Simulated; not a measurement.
# CoS4SnCu2, a composed functional: a self-consistent calculation at fixed positions

Program: an electronic-structure code (development build), plane waves with its own PAW datasets. The cell is a known structure type with other elements put in, at an estimated volume. It was generated, and needn't be a real material.

## Input

Lengths are in Å, energies in eV and positions fractional. Keys for the starting density, mixing and convergence are left out.

```yaml
crystal:
  lattice:
    - [0.0, 5.527879, 0.0]
    - [5.527879, 0.0, 0.0]
    - [2.763939, 2.763939, -5.517833]
  atoms:
    - { symbol: Co, position: [0.0, 0.0, 0.0] }
    - { symbol: S, position: [0.3702, 0.3702, 0.7384] }
    - { symbol: S, position: [0.6298, 0.1086, 0.2616] }
    - { symbol: S, position: [0.8914, 0.8914, 0.7384] }
    - { symbol: S, position: [0.1086, 0.6298, 0.2616] }
    - { symbol: Sn, position: [0.5, 0.5, 0.0] }
    - { symbol: Cu, position: [0.75, 0.25, 0.5] }
    - { symbol: Cu, position: [0.25, 0.75, 0.5] }
kpoints:
  mp_grid: { grid: [2, 2, 2], shift: [0, 0, 0] }
magnetization:
  spin_polarized: false
scf:
  occupations: { method: fermi_dirac, width: 0.0398 }
hamiltonian:
  pseudopotentials: { kind: paw }
  xc:
    exchange: pbe
    correlation: pbe
    exx: [{ coeff: 0.171, omega: 0.954 }, { coeff: 0.118 }]
basis:
  ecutwfc: 420
```

## Result

The hybrid ran on the mesh above. Its free energy and density were then corrected to a 4×4×3 mesh, by adding the change that a PBE run showed between the two meshes.

- Free energy: -28011.4249 eV per cell, -3501.4281 eV per atom (its zero depends on the PAW datasets)
- Valence electrons: 93
- k-points at the start of the run: 4
- Spin: not polarised

Electrons near each atom are the smooth valence density's integral over a sphere (radii in Å: Co 1.39, S 1.32, Sn 1.40, Cu 1.40). The spheres may overlap, only waves up to 11 Å⁻¹ are summed, and the values aren't ionic charges.

| Atom | Electrons |
|---|---|
| Co 1 | 16.44 |
| S 2 | 5.35 |
| S 3 | 5.35 |
| S 4 | 5.35 |
| S 5 | 5.35 |
| Sn 6 | 12.22 |
| Cu 7 | 18.59 |
| Cu 8 | 18.59 |

Long-wave Fourier components of the smooth valence density, as its integral over the cell times exp(-iG·r), in electrons:

| h k l | d, Å | Re | Im |
|---|---|---|---|
| 0 0 1 | 5.518 | -9.33 | 0.00 |
| 0 1 0 | 4.942 | 4.84 | 0.00 |
| 0 1 1 | 4.942 | 4.84 | 0.00 |
| 1 0 0 | 4.942 | 4.84 | 0.00 |
| 1 0 1 | 4.942 | 4.84 | 0.00 |
| 1 1 1 | 3.909 | -8.41 | 0.00 |
| 1 -1 0 | 3.909 | -8.41 | 0.00 |
| 1 1 0 | 3.190 | 51.3 | 11.4 |
| 1 1 2 | 3.190 | 51.3 | -11.4 |
| 1 -1 1 | 3.190 | 51.3 | 11.4 |
| 1 -1 -1 | 3.190 | 51.3 | -11.4 |
| 0 1 2 | 3.062 | 3.96 | 0.00 |
| 1 0 2 | 3.062 | 3.96 | 0.00 |
| 0 1 -1 | 3.062 | 3.96 | 0.00 |

This state isn't known to be the ground state.
